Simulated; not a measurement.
# VF3Rb, revPBE0: a self-consistent calculation at fixed positions

Program: an electronic-structure code (development build), plane waves with its own PAW datasets. The cell is a known structure type with other elements put in, then strained and with its atoms displaced. It was generated, and needn't be a real material.

## Input

Lengths are in Å, energies in eV and positions fractional. Keys for the starting density, mixing and convergence are left out.

```yaml
crystal:
  lattice:
    - [4.13339, -0.011391, -0.014439]
    - [-0.011391, 4.161908, 0.030167]
    - [-0.014439, 0.030167, 4.125392]
  atoms:
    - { symbol: V, position: [0.490293, 0.495815, 0.507165], spin: 2.0 }
    - { symbol: F, position: [0.500219, 0.500917, 0.998933], spin: 0.0 }
    - { symbol: F, position: [0.99323, 0.496765, 0.50307], spin: 0.0 }
    - { symbol: F, position: [0.497136, 0.999056, 0.488128], spin: 0.0 }
    - { symbol: Rb, position: [0.998924, 0.986359, 0.006128], spin: 0.0 }
kpoints:
  mp_grid: { grid: [4, 4, 5], shift: [0, 0, 0] }
magnetization:
  spin_polarized: true
scf:
  occupations: { method: fermi_dirac }
hamiltonian:
  pseudopotentials: { kind: paw }
  xc: revpbe0
basis:
  ecutwfc: 420
```

## Result

- Free energy: -8621.7397 eV per cell, -1724.3479 eV per atom (its zero depends on the PAW datasets)
- Energy extrapolated to zero smearing: -8621.7397 eV per cell
- Valence electrons: 43
- k-points at the start of the run: 42
- Spin: collinear
- Total spin moment of the cell: about 3.0 μB

Electrons near each atom are the smooth valence density's integral over a sphere (radii in Å: V 1.40, F 0.96, Rb 1.40). The spheres may overlap, only waves up to 11 Å⁻¹ are summed, and the values aren't ionic charges. The spin moments are the program's own, from other spheres that don't overlap.

| Atom | Electrons | Spin moment, μB |
|---|---|---|
| V 1 | 12.31 | 2.24 |
| F 2 | 6.80 | 0.03 |
| F 3 | 6.79 | 0.03 |
| F 4 | 6.79 | 0.02 |
| Rb 5 | 7.50 | 0.00 |

Long-wave Fourier components of the smooth valence density, as its integral over the cell times exp(-iG·r), in electrons:

| h k l | d, Å | Re | Im |
|---|---|---|---|
| 0 1 0 | 4.162 | -10.5 | 0.18 |
| 1 0 0 | 4.133 | -10.4 | -0.41 |
| 0 0 1 | 4.125 | -10.4 | -0.08 |
| 0 1 1 | 2.951 | 6.90 | -0.41 |
| 1 -1 0 | 2.941 | 6.84 | -0.20 |
| 1 0 -1 | 2.930 | 6.78 | 0.46 |
| 1 1 0 | 2.925 | 6.78 | 0.58 |
| 1 0 1 | 2.910 | 6.75 | 0.35 |
| 0 1 -1 | 2.909 | 6.72 | 1.75 |
| 1 -1 -1 | 2.412 | 10.3 | -0.81 |
| 1 1 1 | 2.392 | 10.1 | 0.53 |
| 1 1 -1 | 2.380 | 10.1 | -0.48 |
| 1 -1 1 | 2.377 | 10.0 | 0.22 |
| 0 2 0 | 2.081 | 20.7 | 0.84 |

This state isn't known to be the ground state. A hybrid can settle in a wrong state on a partly filled d or f shell, so these values are doubtful.
